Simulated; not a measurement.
# ClO4Bi2, a composed functional: a self-consistent calculation at fixed positions

Program: an electronic-structure code (development build), plane waves with its own PAW datasets. The cell is a crystal's, with a point defect. It was generated, and needn't be a real material.

## Input

Lengths are in Å, energies in eV and positions fractional. Keys for the starting density, mixing and convergence are left out.

```yaml
crystal:
  lattice:
    - [3.886393, 0.044884, 0.000941]
    - [0.044884, 3.90998, -0.026336]
    - [0.002173, -0.060789, 8.611145]
  atoms:
    - { symbol: Cl, position: [0.018866, 0.980113, 0.492628] }
    - { symbol: O, position: [0.515507, 0.027087, 0.852586] }
    - { symbol: O, position: [0.969423, 0.528953, 0.858279] }
    - { symbol: O, position: [0.535202, 0.004144, 0.151454] }
    - { symbol: O, position: [0.993447, 0.476573, 0.155506] }
    - { symbol: Bi, position: [0.473521, 0.536173, 0.725848] }
    - { symbol: Bi, position: [0.542951, 0.508199, 0.300323] }
kpoints:
  mp_grid: { grid: [5, 5, 2], shift: [0.0, 0.5, 0.5] }
magnetization:
  spin_polarized: false
scf:
  occupations: { method: methfessel_paxton, width: 0.1231 }
  lower_state_search: "off"
hamiltonian:
  pseudopotentials: { kind: paw }
  xc:
    exchange: { pbe: { weight: 1.0, kappa: 1.296, mu: 0.1839 } }
    correlation: pbesol
basis:
  ecutwfc: 420
```

## Result

- Free energy: -28055.3285 eV per cell, -4007.9041 eV per atom (its zero depends on the PAW datasets)
- Energy extrapolated to zero smearing: -28055.3304 eV per cell
- Valence electrons: 61
- k-points at the start of the run: 25
- Spin: not polarised

Electrons near each atom are the smooth valence density's integral over a sphere (radii in Å: Cl 1.28, O 0.95, Bi 1.40). The spheres may overlap, only waves up to 11 Å⁻¹ are summed, and the values aren't ionic charges.

| Atom | Electrons |
|---|---|
| Cl 1 | 6.20 |
| O 2 | 5.40 |
| O 3 | 5.40 |
| O 4 | 5.33 |
| O 5 | 5.38 |
| Bi 6 | 12.69 |
| Bi 7 | 12.64 |

Long-wave Fourier components of the smooth valence density, as its integral over the cell times exp(-iG·r), in electrons:

| h k l | d, Å | Re | Im |
|---|---|---|---|
| 0 0 1 | 8.611 | 1.21 | -0.18 |
| 0 0 2 | 4.305 | -19.4 | 3.86 |
| 0 1 0 | 3.909 | -14.5 | 2.48 |
| 1 0 0 | 3.886 | -14.2 | 3.15 |
| 0 1 -1 | 3.578 | 2.31 | -1.26 |
| 1 0 1 | 3.543 | 3.72 | 0.52 |
| 0 1 1 | 3.541 | -2.19 | -1.60 |
| 1 0 -1 | 3.541 | -3.62 | 2.62 |
| 0 1 -2 | 2.914 | 16.9 | 0.92 |
| 1 0 2 | 2.886 | 14.6 | -3.23 |
| 1 0 -2 | 2.884 | 17.9 | 0.25 |
| 0 1 2 | 2.874 | 15.6 | -3.25 |
| 0 0 3 | 2.870 | -9.74 | -1.51 |
| 1 1 0 | 2.788 | 0.98 | -1.39 |

This state isn't known to be the ground state.
